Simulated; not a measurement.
# SrCoO3, HSE06: a self-consistent calculation at fixed positions

Program: an electronic-structure code (development build), plane waves with its own PAW datasets. The cell matches entry 1551939 of the Crystallography Open Database, at 1.036 times its volume per atom.

## Input

Lengths are in Å, energies in eV and positions fractional. Keys for the starting density, mixing and convergence are left out.

```yaml
crystal:
  lattice:
    - [3.87466159, 0.0, 0.0]
    - [0.0, 3.87466159, 0.0]
    - [0.0, 0.0, 3.87466159]
  atoms:
    - { symbol: Sr, position: [0.0, 0.0, 0.0] }
    - { symbol: Co, position: [0.5, 0.5, 0.5], spin: 3.0 }
    - { symbol: O, position: [0.5, 0.5, 0.0] }
    - { symbol: O, position: [0.0, 0.5, 0.5] }
    - { symbol: O, position: [0.5, 0.0, 0.5] }
kpoints:
  mp_grid: { grid: [5, 5, 5], shift: [0, 0, 0] }
magnetization:
  spin_polarized: true
scf:
  occupations: { method: gaussian, width: 0.0352 }
hamiltonian:
  pseudopotentials: { kind: paw }
  xc: hse06
basis:
  ecutwfc: 420
```

## Result

- Free energy: -10373.3543 eV per cell, -2074.6709 eV per atom (its zero depends on the PAW datasets)
- Energy extrapolated to zero smearing: -10373.3541 eV per cell
- Valence electrons: 45
- k-points at the start of the run: 10
- Spin: collinear
- Total spin moment of the cell: about 3.0 μB

Electrons near each atom are the smooth valence density's integral over a sphere (radii in Å: Sr 1.40, Co 1.39, O 0.95). The spheres may overlap, only waves up to 11 Å⁻¹ are summed, and the values aren't ionic charges. The spin moments are the program's own, from other spheres that don't overlap.

| Atom | Electrons | Spin moment, μB |
|---|---|---|
| Sr 1 | 8.03 | 0.00 |
| Co 2 | 17.33 | 2.70 |
| O 3 | 5.68 | 0.11 |
| O 4 | 5.68 | 0.11 |
| O 5 | 5.67 | -0.08 |

Long-wave Fourier components of the smooth valence density, as its integral over the cell times exp(-iG·r), in electrons:

| h k l | d, Å | Re | Im |
|---|---|---|---|
| 0 0 1 | 3.875 | -12.7 | 0.00 |
| 0 1 0 | 3.875 | -12.7 | 0.00 |
| 1 0 0 | 3.875 | -12.7 | 0.00 |
| 0 1 1 | 2.740 | 11.5 | 0.00 |
| 0 1 -1 | 2.740 | 11.5 | 0.00 |
| 1 0 1 | 2.740 | 11.6 | 0.00 |
| 1 0 -1 | 2.740 | 11.4 | 0.00 |
| 1 1 0 | 2.740 | 11.5 | 0.00 |
| 1 -1 0 | 2.740 | 11.5 | 0.00 |
| 1 1 1 | 2.237 | 3.09 | 0.00 |
| 1 1 -1 | 2.237 | 3.15 | 0.00 |
| 1 -1 1 | 2.237 | 3.09 | 0.00 |
| 1 -1 -1 | 2.237 | 3.15 | 0.00 |
| 0 0 2 | 1.937 | 19.9 | 0.00 |

This state isn't known to be the ground state. A hybrid can settle in a wrong state on a partly filled d or f shell, so these values are doubtful.
